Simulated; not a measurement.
# S4CdBe2, PBE0: a self-consistent calculation at fixed positions

Program: an electronic-structure code (development build), plane waves with its own PAW datasets. The cell is a known structure type with other elements put in, then strained and with its atoms displaced. It was generated, and needn't be a real material.

## Input

Lengths are in Å, energies in eV and positions fractional. Keys for the starting density, mixing and convergence are left out.

```yaml
crystal:
  lattice:
    - [0.051492, 5.29317, 0.046706]
    - [5.51584, 0.051492, -0.047886]
    - [2.828075, 2.629016, -4.991772]
  atoms:
    - { symbol: S, position: [0.348036, 0.37742, 0.732688] }
    - { symbol: S, position: [0.627221, 0.136125, 0.274249] }
    - { symbol: S, position: [0.886846, 0.866998, 0.742932] }
    - { symbol: S, position: [0.068896, 0.62599, 0.285172] }
    - { symbol: Cd, position: [0.479791, 0.488807, 0.016068] }
    - { symbol: Be, position: [0.722506, 0.21111, 0.525045] }
    - { symbol: Be, position: [0.981228, 0.006391, 0.002128] }
kpoints:
  mp_grid: { grid: [2, 2, 2], shift: [0, 0, 0] }
magnetization:
  spin_polarized: false
scf:
  occupations: { method: fermi_dirac, width: 0.0165 }
hamiltonian:
  pseudopotentials: { kind: paw }
  xc: pbe0
basis:
  ecutwfc: 420
```

## Result

The hybrid ran on the mesh above. Its free energy and density were then corrected to a 4×4×4 mesh, by adding the change that a PBE run showed between the two meshes.

- Free energy: -12055.6145 eV per cell, -1722.2306 eV per atom (its zero depends on the PAW datasets)
- Valence electrons: 48
- k-points at the start of the run: 8
- Spin: not polarised

Electrons near each atom are the smooth valence density's integral over a sphere (radii in Å: S 1.32, Cd 1.40, Be 1.31). The spheres may overlap, only waves up to 11 Å⁻¹ are summed, and the values aren't ionic charges.

| Atom | Electrons |
|---|---|
| S 1 | 5.21 |
| S 2 | 5.39 |
| S 3 | 5.27 |
| S 4 | 5.16 |
| Cd 5 | 19.00 |
| Be 6 | 1.96 |
| Be 7 | 1.70 |

Long-wave Fourier components of the smooth valence density, as its integral over the cell times exp(-iG·r), in electrons:

| h k l | d, Å | Re | Im |
|---|---|---|---|
| 0 0 1 | 4.990 | 14.5 | -1.40 |
| 0 1 1 | 4.864 | -15.8 | 1.57 |
| 0 1 0 | 4.791 | -15.7 | -2.30 |
| 1 0 0 | 4.710 | -14.0 | -0.33 |
| 1 0 1 | 4.641 | -13.8 | -1.25 |
| 1 1 1 | 3.856 | 15.2 | -0.14 |
| 1 -1 0 | 3.782 | 15.4 | -0.20 |
| 1 1 0 | 3.052 | 13.2 | 13.4 |
| 1 -1 -1 | 3.051 | 16.2 | -7.95 |
| 1 1 2 | 3.050 | 14.4 | -10.4 |
| 1 -1 1 | 2.978 | 13.6 | 9.50 |
| 0 1 2 | 2.871 | -12.8 | 1.34 |
| 1 0 -1 | 2.839 | -13.3 | -3.19 |
| 0 1 -1 | 2.826 | -12.0 | -1.83 |

This state isn't known to be the ground state.
